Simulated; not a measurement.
# Yb2Br4, a composed functional +U: a self-consistent calculation at fixed positions

Program: an electronic-structure code (development build), plane waves with its own PAW datasets. The cell is strained, with displaced atoms. It was generated, and needn't be a real material.

## Input

Lengths are in Å, energies in eV and positions fractional. Keys for the starting density, mixing and convergence are left out.

```yaml
crystal:
  lattice:
    - [6.854251, -0.179549, -0.111538]
    - [-0.187673, 6.850407, 0.180704]
    - [-0.073517, 0.11395, 4.264677]
  atoms:
    - { symbol: Yb, position: [0.983116, 0.000631, 0.976569] }
    - { symbol: Yb, position: [0.48696, 0.490819, 0.492947] }
    - { symbol: Br, position: [0.278207, 0.338197, 0.995086] }
    - { symbol: Br, position: [0.768199, 0.653568, 0.996033] }
    - { symbol: Br, position: [0.768862, 0.173992, 0.532366] }
    - { symbol: Br, position: [0.244231, 0.861244, 0.478937] }
kpoints:
  mp_grid: { grid: [3, 3, 4], shift: [0.0, 0.5, 0.5] }
magnetization:
  spin_polarized: false
scf:
  occupations: { method: fermi_dirac }
hamiltonian:
  pseudopotentials: { kind: paw }
  xc: { exchange: r2scan, correlation: pbesol }
  hubbard:
    projectors: all-electron-ortho-atomic
    sites: [{ species: Yb, l: f, u_eff: 4.66 }]
basis:
  ecutwfc: 500
```

## Result

- Free energy: -38843.8923 eV per cell, -6473.9821 eV per atom (its zero depends on the PAW datasets)
- Energy extrapolated to zero smearing: -38843.8923 eV per cell
- Valence electrons: 76
- k-points at the start of the run: 18
- Spin: not polarised

Electrons near each atom are the smooth valence density's integral over a sphere (radii in Å: Yb 1.40, Br 1.40). The spheres may overlap, only waves up to 11 Å⁻¹ are summed, and the values aren't ionic charges.

| Atom | Electrons |
|---|---|
| Yb 1 | 22.12 |
| Yb 2 | 22.06 |
| Br 3 | 6.24 |
| Br 4 | 6.19 |
| Br 5 | 6.21 |
| Br 6 | 6.16 |

Eigenvalues of the Hubbard occupation matrices (for one spin):

- Yb 1 4f: 1.00 1.00 1.00 1.00 1.00 1.00 1.00
- Yb 2 4f: 1.00 1.00 1.00 1.00 1.00 1.00 1.00

Long-wave Fourier components of the smooth valence density, as the integral over the cell of the density times exp(-iG·r), in electrons:

| h k l | d, Å | Re | Im |
|---|---|---|---|
| 1 0 0 | 6.844 | 0.53 | 0.55 |
| 0 1 0 | 6.836 | 0.12 | -2.20 |
| 1 -1 0 | 4.968 | 40.9 | 0.61 |
| 1 1 0 | 4.715 | 40.1 | 4.51 |
| 0 0 1 | 4.259 | -0.03 | 2.59 |
| 0 1 1 | 3.702 | 28.9 | 4.76 |
| 1 0 -1 | 3.668 | 37.0 | -0.02 |
| 1 0 1 | 3.566 | 33.2 | 6.98 |
| 0 1 -1 | 3.534 | 26.5 | -2.07 |
| 2 0 0 | 3.422 | 20.9 | 9.30 |
| 0 2 0 | 3.418 | 29.9 | 2.39 |
| 1 -1 -1 | 3.334 | 12.0 | -0.82 |
| 1 1 1 | 3.183 | -11.5 | 2.74 |
| 1 -1 1 | 3.141 | 8.99 | 2.54 |

This state isn't known to be the ground state.
